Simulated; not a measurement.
# NiZr, PBE: a self-consistent calculation at fixed positions

Program: an electronic-structure code (development build), plane waves with its own PAW datasets. The cell is a known structure type with other elements put in, then strained and with its atoms displaced. It was generated, and needn't be a real material.

## Input

Lengths are in Å, energies in eV and positions fractional. Keys for the starting density, mixing and convergence are left out.

```yaml
crystal:
  lattice:
    - [2.894649, 0.05826, 0.055949]
    - [0.05826, 3.031473, 0.06276]
    - [0.055949, 0.06276, 3.061166]
  atoms:
    - { symbol: Ni, position: [0.478797, 0.531048, 0.480674] }
    - { symbol: Zr, position: [0.968989, 0.04196, 0.964269] }
kpoints:
  mp_grid: { grid: [6, 6, 6], shift: [0.0, 0.0, 0.0] }
magnetization:
  spin_polarized: false
scf:
  occupations: { method: fermi_dirac }
  lower_state_search: "off"
hamiltonian:
  pseudopotentials: { kind: paw }
  xc: pbe
basis:
  ecutwfc: 420
```

## Result

- Free energy: -10023.5185 eV per cell, -5011.7593 eV per atom (its zero depends on the PAW datasets)
- Energy extrapolated to zero smearing: -10023.4780 eV per cell
- Valence electrons: 30
- k-points at the start of the run: 112
- Spin: not polarised

Electrons near each atom are the smooth valence density's integral over a sphere (radii in Å: Ni 1.38, Zr 1.40). The spheres may overlap, only waves up to 11 Å⁻¹ are summed, and the values aren't ionic charges.

| Atom | Electrons |
|---|---|
| Ni 1 | 18.23 |
| Zr 2 | 10.63 |

Long-wave Fourier components of the smooth valence density, as its integral over the cell times exp(-iG·r), in electrons:

| h k l | d, Å | Re | Im |
|---|---|---|---|
| 0 0 1 | 3.058 | -7.71 | -0.30 |
| 0 1 0 | 3.028 | -7.62 | 1.08 |
| 1 0 0 | 2.892 | -7.69 | -0.67 |
| 0 1 1 | 2.196 | 15.0 | -0.98 |
| 1 0 1 | 2.140 | 13.9 | 4.23 |
| 1 1 0 | 2.132 | 14.5 | -0.92 |
| 0 1 -1 | 2.110 | 13.5 | -5.03 |
| 1 0 -1 | 2.064 | 14.1 | 0.03 |
| 1 -1 0 | 2.052 | 13.1 | 4.90 |
| 1 1 1 | 1.796 | -6.96 | -0.18 |
| 1 1 -1 | 1.706 | -6.70 | 1.00 |
| 1 -1 -1 | 1.705 | -6.63 | -1.33 |
| 1 -1 1 | 1.703 | -6.35 | -2.51 |
| 0 0 2 | 1.529 | 9.09 | 2.57 |

This state isn't known to be the ground state.
